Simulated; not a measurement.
# NC2H3, PBE: a self-consistent calculation at fixed positions

Program: an electronic-structure code (development build), plane waves with its own PAW datasets. The system is an isolated atom, molecule or cluster in a periodic box.

## Input

Lengths are in Å, energies in eV and positions fractional. Keys for the starting density, mixing and convergence are left out.

```yaml
crystal:
  lattice:
    - [8.990985, 0.0, 0.0]
    - [0.0, 10.021486, 0.0]
    - [0.0, 0.0, 10.840053]
  atoms:
    - { symbol: "N", position: [0.489449213, 0.46643524, 0.625633637] }
    - { symbol: C, position: [0.544967319, 0.523317454, 0.51330627] }
    - { symbol: C, position: [0.561409956, 0.587604227, 0.41641041] }
    - { symbol: H, position: [0.408726762, 0.506015741, 0.660992774] }
    - { symbol: H, position: [0.462731641, 0.366697728, 0.606464995] }
    - { symbol: H, position: [0.591273238, 0.633302272, 0.339007226] }
kpoints:
  mp_grid: { grid: [1, 1, 1], shift: [0.0, 0.0, 0.0] }
magnetization:
  spin_polarized: false
scf:
  occupations: { method: fermi_dirac }
  lower_state_search: "off"
hamiltonian:
  pseudopotentials: { kind: paw }
  xc: pbe
basis:
  ecutwfc: 420
```

## Result

- Free energy: -930.8368 eV per cell, -155.1395 eV per atom (its zero depends on the PAW datasets)
- Energy extrapolated to zero smearing: -930.8368 eV per cell
- Valence electrons: 16
- k-points at the start of the run: 1
- Spin: not polarised

Electrons near each atom are the smooth valence density's integral over a sphere (radii in Å: N 1.02, C 1.06, H 0.66). The spheres may overlap, only waves up to 11 Å⁻¹ are summed, and the values aren't ionic charges.

| Atom | Electrons |
|---|---|
| N 1 | 5.53 |
| C 2 | 4.53 |
| C 3 | 4.51 |
| H 4 | 1.18 |
| H 5 | 0.90 |
| H 6 | 0.96 |

Long-wave Fourier components of the smooth valence density, as its integral over the cell times exp(-iG·r), in electrons:

| h k l | d, Å | Re | Im |
|---|---|---|---|
| 0 0 1 | 10.840 | -12.4 | 2.36 |
| 0 1 0 | 10.021 | -14.0 | 1.63 |
| 1 0 0 | 8.991 | -14.3 | 2.09 |
| 0 1 1 | 7.359 | 13.3 | -4.02 |
| 0 1 -1 | 7.359 | 8.34 | 1.10 |
| 1 0 1 | 6.920 | 12.7 | -4.28 |
| 1 0 -1 | 6.920 | 9.49 | 0.52 |
| 1 1 0 | 6.692 | 11.2 | -2.94 |
| 1 -1 0 | 6.692 | 13.9 | -0.41 |
| 1 1 1 | 5.694 | -12.2 | 5.73 |
| 1 1 -1 | 5.694 | -5.19 | -0.26 |
| 1 -1 1 | 5.694 | -9.86 | 2.45 |
| 1 -1 -1 | 5.694 | -11.7 | -1.66 |
| 0 0 2 | 5.420 | 4.50 | -2.65 |

This state isn't known to be the ground state.
